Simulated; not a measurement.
# Ag4Si4Eu2, r2SCAN +U: a self-consistent calculation at fixed positions

Program: an electronic-structure code (development build), plane waves with its own PAW datasets. The cell matches entry 1509795 of the Crystallography Open Database, at 1.030 times its volume per atom.

## Input

Lengths are in Å, energies in eV and positions fractional. Keys for the starting density, mixing and convergence are left out.

```yaml
crystal:
  lattice:
    - [0.0, 0.0, 10.59530905]
    - [4.35225803, 0.0, 0.0]
    - [0.0, 4.35225803, 0.0]
  atoms:
    - { symbol: Ag, position: [0.25, 0.0, 0.5] }
    - { symbol: Ag, position: [0.75, 0.5, 0.0] }
    - { symbol: Ag, position: [0.25, 0.5, 0.0] }
    - { symbol: Ag, position: [0.75, 0.0, 0.5] }
    - { symbol: Si, position: [0.378, 0.0, 0.0] }
    - { symbol: Si, position: [0.878, 0.5, 0.5] }
    - { symbol: Si, position: [0.122, 0.5, 0.5] }
    - { symbol: Si, position: [0.622, 0.0, 0.0] }
    - { symbol: Eu, position: [0.0, 0.0, 0.0], spin: 7.0 }
    - { symbol: Eu, position: [0.5, 0.5, 0.5], spin: -7.0 }
kpoints:
  mp_grid: { grid: [2, 4, 4], shift: [0.5, 0.0, 0.0] }
magnetization:
  spin_polarized: true
scf:
  occupations: { method: fermi_dirac }
hamiltonian:
  pseudopotentials: { kind: paw }
  xc: r2scan
  hubbard:
    projectors: all-electron-ortho-atomic
    sites: [{ species: Eu, l: f, u_eff: 4.72 }]
basis:
  ecutwfc: 500
```

## Result

- Free energy: -50535.0892 eV per cell, -5053.5089 eV per atom (its zero depends on the PAW datasets)
- Energy extrapolated to zero smearing: -50535.0391 eV per cell
- Valence electrons: 126
- k-points at the start of the run: 6
- Spin: collinear
- Total spin moment of the cell: about 0.0 μB

Electrons near each atom are the smooth valence density's integral over a sphere (radii in Å: Ag 1.40, Si 1.40, Eu 1.40). The spheres may overlap, only waves up to 11 Å⁻¹ are summed, and the values aren't ionic charges. The spin moments are the program's own, from other spheres that don't overlap.

| Atom | Electrons | Spin moment, μB |
|---|---|---|
| Ag 1 | 18.28 | 0.00 |
| Ag 2 | 18.28 | 0.00 |
| Ag 3 | 18.28 | 0.00 |
| Ag 4 | 18.28 | 0.00 |
| Si 5 | 3.34 | 0.01 |
| Si 6 | 3.34 | -0.01 |
| Si 7 | 3.34 | -0.01 |
| Si 8 | 3.34 | 0.01 |
| Eu 9 | 14.85 | 6.94 |
| Eu 10 | 14.85 | -6.94 |

Long-wave Fourier components of the smooth valence density, as the integral over the cell of the density times exp(-iG·r), in electrons:

| h k l | d, Å | Re | Im |
|---|---|---|---|
| 2 0 0 | 5.298 | -37.9 | 0.00 |
| 1 0 1 | 4.026 | 18.4 | 0.00 |
| 1 0 -1 | 4.026 | 18.4 | 0.00 |
| 1 1 0 | 4.026 | 18.4 | 0.00 |
| 1 -1 0 | 4.026 | 18.4 | 0.00 |
| 0 1 1 | 3.078 | -27.0 | 0.00 |
| 0 1 -1 | 3.078 | -27.0 | 0.00 |
| 3 0 1 | 2.742 | 20.1 | 0.00 |
| 3 0 -1 | 2.742 | 20.1 | 0.00 |
| 3 1 0 | 2.742 | 20.1 | 0.00 |
| 3 -1 0 | 2.742 | 20.1 | 0.00 |
| 2 1 1 | 2.661 | 63.4 | 0.00 |
| 2 1 -1 | 2.661 | 63.4 | 0.00 |
| 2 -1 1 | 2.661 | 63.4 | 0.00 |

This state isn't known to be the ground state.
